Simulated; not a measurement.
# Lu2Si2AlLiIr3, PBE: a self-consistent calculation at fixed positions

Program: an electronic-structure code (development build), plane waves with its own PAW datasets. The cell is a stack of two films. It was generated, and needn't be a real material.

## Input

Lengths are in Å, energies in eV and positions fractional. Keys for the starting density, mixing and convergence are left out.

```yaml
crystal:
  lattice:
    - [4.449066, -0.072216, 0.085657]
    - [-2.144418, -4.785593, -0.047274]
    - [0.150135, 0.007024, 7.533678]
  atoms:
    - { symbol: Lu, position: [0.443046, 0.843386, 0.496815] }
    - { symbol: Lu, position: [0.068689, 0.256769, 0.266514] }
    - { symbol: Si, position: [0.669083, 0.444001, 0.493166] }
    - { symbol: Si, position: [0.848209, 0.647157, 0.261301] }
    - { symbol: Al, position: [0.389141, 0.861788, 0.117986] }
    - { symbol: Li, position: [0.888569, 0.92267, 0.684437] }
    - { symbol: Ir, position: [0.425046, 0.049844, 0.877258] }
    - { symbol: Ir, position: [0.010815, 0.519316, 0.777782] }
    - { symbol: Ir, position: [0.517627, 0.556129, 0.981548] }
kpoints:
  mp_grid: { grid: [5, 4, 3], shift: [0.0, 0.5, 0.5] }
magnetization:
  spin_polarized: false
scf:
  occupations: { method: fermi_dirac }
  lower_state_search: "off"
hamiltonian:
  pseudopotentials: { kind: paw }
  xc: pbe
basis:
  ecutwfc: 420
```

## Result

- Free energy: -67282.1027 eV per cell, -7475.7892 eV per atom (its zero depends on the PAW datasets)
- Energy extrapolated to zero smearing: -67281.9973 eV per cell
- Valence electrons: 115
- k-points at the start of the run: 30
- Spin: not polarised

Electrons near each atom are the smooth valence density's integral over a sphere (radii in Å: Lu 1.40, Si 1.40, Al 1.40, Li 1.40, Ir 1.40). The spheres may overlap, only waves up to 11 Å⁻¹ are summed, and the values aren't ionic charges.

| Atom | Electrons |
|---|---|
| Lu 1 | 23.08 |
| Lu 2 | 22.99 |
| Si 3 | 3.76 |
| Si 4 | 3.90 |
| Al 5 | 3.57 |
| Li 6 | 3.11 |
| Ir 7 | 16.08 |
| Ir 8 | 15.80 |
| Ir 9 | 16.11 |

Long-wave Fourier components of the smooth valence density, as its integral over the cell times exp(-iG·r), in electrons:

| h k l | d, Å | Re | Im |
|---|---|---|---|
| 0 0 1 | 7.529 | 0.82 | 1.85 |
| 0 1 0 | 4.820 | -3.29 | 2.22 |
| 1 0 0 | 4.088 | -10.9 | -16.5 |
| 0 1 -1 | 4.064 | 3.20 | -9.75 |
| 0 1 1 | 4.054 | -31.7 | -13.9 |
| 1 -1 0 | 3.987 | -15.9 | 20.2 |
| 0 0 2 | 3.765 | -0.14 | 21.4 |
| 1 0 1 | 3.646 | -5.37 | -10.7 |
| 1 -1 1 | 3.578 | 37.6 | -34.9 |
| 1 0 -1 | 3.541 | 2.54 | 14.8 |
| 1 -1 -1 | 3.471 | -5.48 | 6.06 |
| 0 1 -2 | 2.971 | 3.42 | 28.5 |
| 0 1 2 | 2.963 | 14.9 | 33.8 |
| 1 0 2 | 2.819 | -44.3 | -3.70 |

This state isn't known to be the ground state.
